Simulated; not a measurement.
# PtO2, r2SCAN: a self-consistent calculation at fixed positions

Program: an electronic-structure code (development build), plane waves with its own PAW datasets. The cell is a known structure type with other elements put in, at an estimated volume. It was generated, and needn't be a real material.

## Input

Lengths are in Å, energies in eV and positions fractional. Keys for the starting density, mixing and convergence are left out.

```yaml
crystal:
  lattice:
    - [0.0, 2.37766, 2.37766]
    - [2.37766, 0.0, 2.37766]
    - [2.37766, 2.37766, 0.0]
  atoms:
    - { symbol: Pt, position: [0.0, 0.0, 0.0] }
    - { symbol: O, position: [0.25, 0.25, 0.25] }
    - { symbol: O, position: [0.75, 0.75, 0.75] }
kpoints:
  mp_grid: { grid: [7, 7, 7], shift: [0.0, 0.0, 0.0] }
magnetization:
  spin_polarized: false
scf:
  occupations: { method: gaussian, width: 0.0248 }
  lower_state_search: "off"
hamiltonian:
  pseudopotentials: { kind: paw }
  xc: r2scan
basis:
  ecutwfc: 500
```

## Result

- Free energy: -13668.2505 eV per cell, -4556.0835 eV per atom (its zero depends on the PAW datasets)
- Energy extrapolated to zero smearing: -13668.2495 eV per cell
- Valence electrons: 30
- k-points at the start of the run: 20
- Spin: not polarised

Electrons near each atom are the smooth valence density's integral over a sphere (radii in Å: Pt 1.40, O 0.95). The spheres may overlap, only waves up to 11 Å⁻¹ are summed, and the values aren't ionic charges.

| Atom | Electrons |
|---|---|
| Pt 1 | 17.61 |
| O 2 | 5.80 |
| O 3 | 5.80 |

Long-wave Fourier components of the smooth valence density, as the integral over the cell of the density times exp(-iG·r), in electrons:

| h k l | d, Å | Re | Im |
|---|---|---|---|
| 0 0 1 | 2.745 | 9.86 | 0.00 |
| 0 1 0 | 2.745 | 9.86 | 0.00 |
| 1 0 0 | 2.745 | 9.86 | 0.00 |
| 1 1 1 | 2.745 | 9.86 | 0.00 |
| 0 1 1 | 2.378 | 0.99 | 0.00 |
| 1 0 1 | 2.378 | 0.99 | 0.00 |
| 1 1 0 | 2.378 | 0.99 | 0.00 |
| 1 2 1 | 1.681 | 9.11 | 0.00 |
| 2 1 1 | 1.681 | 9.11 | 0.00 |
| 0 1 -1 | 1.681 | 9.11 | 0.00 |
| 1 0 -1 | 1.681 | 9.11 | 0.00 |
| 1 1 2 | 1.681 | 9.11 | 0.00 |
| 1 -1 0 | 1.681 | 9.11 | 0.00 |
| 0 1 2 | 1.434 | 2.93 | 0.00 |

This state isn't known to be the ground state.
